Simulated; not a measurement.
# H14Ba7Ga14, a composed functional: a self-consistent calculation at fixed positions

Program: an electronic-structure code (development build), plane waves with its own PAW datasets. The cell is a slab in vacuum. It was generated, and needn't be a real material.

## Input

Lengths are in Å, energies in eV and positions fractional. Keys for the starting density, mixing and convergence are left out.

```yaml
crystal:
  lattice:
    - [4.543533, 0.0, 0.0]
    - [0.046487, -4.825845, 0.0]
    - [0.0, 0.0, 40.053097]
  atoms:
    - { symbol: H, position: [0.78424, 0.134339, 0.082179] }
    - { symbol: H, position: [0.264411, 0.121357, 0.180932] }
    - { symbol: H, position: [0.762763, 0.134435, 0.279742] }
    - { symbol: H, position: [0.27725, 0.16465, 0.379004] }
    - { symbol: H, position: [0.784238, 0.156488, 0.478921] }
    - { symbol: H, position: [0.300905, 0.173053, 0.578852] }
    - { symbol: H, position: [0.815727, 0.160695, 0.678947] }
    - { symbol: H, position: [0.724506, 0.854624, 0.018239] }
    - { symbol: H, position: [0.253025, 0.871787, 0.115404] }
    - { symbol: H, position: [0.778248, 0.904725, 0.2164] }
    - { symbol: H, position: [0.279704, 0.894278, 0.315068] }
    - { symbol: H, position: [0.774317, 0.912973, 0.413384] }
    - { symbol: H, position: [0.275739, 0.887856, 0.510059] }
    - { symbol: H, position: [0.799069, 0.927016, 0.612872] }
    - { symbol: Ba, position: [0.255099, 0.995768, 0.05089] }
    - { symbol: Ba, position: [0.762398, 0.989805, 0.147535] }
    - { symbol: Ba, position: [0.253785, 0.003794, 0.247433] }
    - { symbol: Ba, position: [0.782542, 0.026883, 0.349628] }
    - { symbol: Ba, position: [0.266209, 0.023009, 0.446059] }
    - { symbol: Ba, position: [0.804675, 0.022584, 0.544976] }
    - { symbol: Ba, position: [0.334207, 0.031193, 0.64248] }
    - { symbol: Ga, position: [0.761242, 0.476457, 0.084639] }
    - { symbol: Ga, position: [0.269156, 0.468984, 0.18412] }
    - { symbol: Ga, position: [0.761817, 0.466263, 0.281663] }
    - { symbol: Ga, position: [0.280039, 0.497021, 0.382826] }
    - { symbol: Ga, position: [0.788589, 0.509376, 0.479243] }
    - { symbol: Ga, position: [0.291222, 0.510424, 0.576489] }
    - { symbol: Ga, position: [0.807376, 0.52721, 0.675152] }
    - { symbol: Ga, position: [0.754675, 0.54447, 0.017998] }
    - { symbol: Ga, position: [0.24505, 0.547118, 0.116472] }
    - { symbol: Ga, position: [0.788162, 0.542232, 0.214338] }
    - { symbol: Ga, position: [0.304636, 0.571582, 0.314674] }
    - { symbol: Ga, position: [0.811099, 0.546617, 0.411391] }
    - { symbol: Ga, position: [0.284947, 0.55267, 0.5105] }
    - { symbol: Ga, position: [0.778101, 0.552742, 0.610623] }
kpoints:
  mp_grid: { grid: [4, 4, 1], shift: [0.5, 0.0, 0.0] }
magnetization:
  spin_polarized: false
scf:
  occupations: { method: fermi_dirac }
  lower_state_search: "off"
hamiltonian:
  pseudopotentials: { kind: paw }
  xc: { exchange: r2scan, correlation: pbe }
basis:
  ecutwfc: 500
```

## Result

- Free energy: -95042.2728 eV per cell, -2715.4935 eV per atom (its zero depends on the PAW datasets)
- Energy extrapolated to zero smearing: -95042.1701 eV per cell
- Valence electrons: 266
- k-points at the start of the run: 8
- Spin: not polarised

Electrons near each atom are the smooth valence density's integral over a sphere (radii in Å: H 0.66, Ba 1.40, Ga 1.40). The spheres may overlap, only waves up to 11 Å⁻¹ are summed, and the values aren't ionic charges.

| Atom | Electrons |
|---|---|
| H 1 | 0.70 |
| H 2 | 0.68 |
| H 3 | 0.70 |
| H 4 | 0.71 |
| H 5 | 0.68 |
| H 6 | 0.70 |
| H 7 | 0.65 |
| H 8 | 0.75 |
| H 9 | 0.72 |
| H 10 | 0.67 |
| H 11 | 0.72 |
| H 12 | 0.67 |
| H 13 | 0.70 |
| H 14 | 0.67 |
| Ba 15 | 7.35 |
| Ba 16 | 7.36 |
| Ba 17 | 7.36 |
| Ba 18 | 7.35 |
| Ba 19 | 7.36 |
| Ba 20 | 7.36 |
| Ba 21 | 7.37 |
| Ga 22 | 12.18 |
| Ga 23 | 12.13 |
| Ga 24 | 12.16 |
| Ga 25 | 12.23 |
| Ga 26 | 12.14 |
| Ga 27 | 12.18 |
| Ga 28 | 11.86 |
| Ga 29 | 12.03 |
| Ga 30 | 12.23 |
| Ga 31 | 12.10 |
| Ga 32 | 12.18 |
| Ga 33 | 12.13 |
| Ga 34 | 12.21 |
| Ga 35 | 12.10 |

Long-wave Fourier components of the smooth valence density, as its integral over the cell times exp(-iG·r), in electrons:

| h k l | d, Å | Re | Im |
|---|---|---|---|
| 0 0 1 | 40.053 | -58.0 | -82.5 |
| 0 0 2 | 20.026 | 20.3 | -52.8 |
| 0 0 3 | 13.351 | 8.00 | -3.34 |
| 0 0 4 | 10.013 | -15.8 | -11.5 |
| 0 0 5 | 8.011 | 3.28 | -21.8 |
| 0 0 6 | 6.676 | 5.19 | -4.23 |
| 0 0 7 | 5.722 | -7.11 | -0.66 |
| 0 0 8 | 5.007 | 0.82 | -6.98 |
| 0 1 0 | 4.826 | -99.1 | 16.6 |
| 0 1 1 | 4.791 | 24.1 | 26.0 |
| 0 1 -1 | 4.791 | 19.4 | -34.0 |
| 0 1 2 | 4.692 | -4.71 | 24.4 |
| 0 1 -2 | 4.692 | -10.4 | -13.2 |
| 1 0 0 | 4.543 | 5.31 | 17.4 |

This state isn't known to be the ground state.
